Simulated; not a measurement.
# CoPd, HSE06: a self-consistent calculation at fixed positions

Program: an electronic-structure code (development build), plane waves with its own PAW datasets. The cell is a known structure type with other elements put in, at an estimated volume. It was generated, and needn't be a real material.

## Input

Lengths are in Å, energies in eV and positions fractional. Keys for the starting density, mixing and convergence are left out.

```yaml
crystal:
  lattice:
    - [2.922356, 0.0, 0.0]
    - [0.0, 2.922356, 0.0]
    - [0.0, 0.0, 2.922356]
  atoms:
    - { symbol: Co, position: [0.0, 0.0, 0.0] }
    - { symbol: Pd, position: [0.5, 0.5, 0.5] }
kpoints:
  mp_grid: { grid: [4, 4, 4], shift: [0, 0, 0] }
magnetization:
  spin_polarized: false
scf:
  occupations: { method: fermi_dirac, width: 0.0207 }
hamiltonian:
  pseudopotentials: { kind: paw }
  xc: hse06
basis:
  ecutwfc: 420
```

## Result

The hybrid ran on the mesh above. Its free energy and density were then corrected to a 6×6×6 mesh, by adding the change that a PBE run showed between the two meshes.

- Free energy: -12097.7082 eV per cell, -6048.8541 eV per atom (its zero depends on the PAW datasets)
- Valence electrons: 35
- k-points at the start of the run: 10
- Spin: not polarised

Electrons near each atom are the smooth valence density's integral over a sphere (radii in Å: Co 1.39, Pd 1.40). The spheres may overlap, only waves up to 11 Å⁻¹ are summed, and the values aren't ionic charges.

| Atom | Electrons |
|---|---|
| Co 1 | 16.90 |
| Pd 2 | 17.73 |

Long-wave Fourier components of the smooth valence density, as the integral over the cell of the density times exp(-iG·r), in electrons:

| h k l | d, Å | Re | Im |
|---|---|---|---|
| 0 0 1 | 2.922 | 1.05 | 0.00 |
| 0 1 0 | 2.922 | 1.05 | 0.00 |
| 1 0 0 | 2.922 | 1.05 | 0.00 |
| 0 1 1 | 2.066 | 17.6 | 0.00 |
| 0 1 -1 | 2.066 | 17.6 | 0.00 |
| 1 0 1 | 2.066 | 17.6 | 0.00 |
| 1 0 -1 | 2.066 | 17.6 | 0.00 |
| 1 1 0 | 2.066 | 17.6 | 0.00 |
| 1 -1 0 | 2.066 | 17.6 | 0.00 |
| 1 1 1 | 1.687 | 2.67 | 0.00 |
| 1 1 -1 | 1.687 | 2.67 | 0.00 |
| 1 -1 1 | 1.687 | 2.67 | 0.00 |
| 1 -1 -1 | 1.687 | 2.67 | 0.00 |
| 0 0 2 | 1.461 | 10.9 | 0.00 |

A later search on this cell and these settings reached a state 114 meV per atom lower, so the state above isn't the ground state. Spin polarisation was switched off, and a magnetic state may lie much lower.
